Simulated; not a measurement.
# La4Ni4Si4, r2SCAN: a self-consistent calculation at fixed positions

Program: an electronic-structure code (development build), plane waves with its own PAW datasets. The cell is a slab in vacuum. It was generated, and needn't be a real material.

## Input

Lengths are in Å, energies in eV and positions fractional. Keys for the starting density, mixing and convergence are left out.

```yaml
crystal:
  lattice:
    - [4.173855, 0.0, 0.0]
    - [0.041127, -8.008212, 0.0]
    - [0.0, 0.0, 23.03972176]
  atoms:
    - { symbol: La, position: [0.573504, 0.994799, 0.47611958] }
    - { symbol: La, position: [0.083245, 0.01246, 0.63107193] }
    - { symbol: La, position: [0.583129, 0.504291, 0.47414809] }
    - { symbol: La, position: [0.074969, 0.501316, 0.63040168] }
    - { symbol: Ni, position: [0.078614, 0.250435, 0.42242911] }
    - { symbol: Ni, position: [0.579514, 0.259707, 0.5823653] }
    - { symbol: Ni, position: [0.580999, 0.755257, 0.36892807] }
    - { symbol: Ni, position: [0.062608, 0.753016, 0.52268113] }
    - { symbol: Si, position: [0.092555, 0.75249, 0.41978736] }
    - { symbol: Si, position: [0.58408, 0.748998, 0.57888247] }
    - { symbol: Si, position: [0.592954, 0.269608, 0.37040496] }
    - { symbol: Si, position: [0.07612, 0.263602, 0.52279066] }
kpoints:
  mp_grid: { grid: [4, 3, 1], shift: [0.0, 0.5, 0.0] }
magnetization:
  spin_polarized: false
scf:
  occupations: { method: fermi_dirac }
  lower_state_search: "off"
hamiltonian:
  pseudopotentials: { kind: paw }
  xc: r2scan
efield:
  axis: 3
  dipole_correction: true
basis:
  ecutwfc: 500
```

## Result

- Free energy: -50996.8892 eV per cell, -4249.7408 eV per atom (its zero depends on the PAW datasets)
- Energy extrapolated to zero smearing: -50996.7190 eV per cell
- Valence electrons: 132
- k-points at the start of the run: 7
- Spin: not polarised

Electrons near each atom are the smooth valence density's integral over a sphere (radii in Å: La 1.40, Ni 1.38, Si 1.40). The spheres may overlap, only waves up to 11 Å⁻¹ are summed, and the values aren't ionic charges.

| Atom | Electrons |
|---|---|
| La 1 | 8.24 |
| La 2 | 8.16 |
| La 3 | 8.27 |
| La 4 | 8.19 |
| Ni 5 | 17.66 |
| Ni 6 | 17.57 |
| Ni 7 | 17.33 |
| Ni 8 | 17.76 |
| Si 9 | 3.32 |
| Si 10 | 3.37 |
| Si 11 | 2.98 |
| Si 12 | 3.47 |

Long-wave Fourier components of the smooth valence density, as its integral over the cell times exp(-iG·r), in electrons:

| h k l | d, Å | Re | Im |
|---|---|---|---|
| 0 0 1 | 23.040 | -111 | -0.08 |
| 0 0 2 | 11.520 | 59.8 | 0.67 |
| 0 1 0 | 8.008 | -0.94 | -0.16 |
| 0 0 3 | 7.680 | -7.59 | -0.68 |
| 0 1 1 | 7.564 | 10.1 | 0.50 |
| 0 1 -1 | 7.564 | -8.40 | 1.57 |
| 0 1 2 | 6.575 | -11.7 | -1.03 |
| 0 1 -2 | 6.575 | 10.7 | -2.84 |
| 0 0 4 | 5.760 | -22.3 | -1.16 |
| 0 1 3 | 5.543 | 3.46 | -1.89 |
| 0 1 -3 | 5.543 | -3.40 | 0.01 |
| 0 1 4 | 4.676 | 10.7 | 10.8 |
| 0 1 -4 | 4.676 | -9.55 | 9.63 |
| 0 0 5 | 4.608 | 24.4 | 4.21 |

This state isn't known to be the ground state.
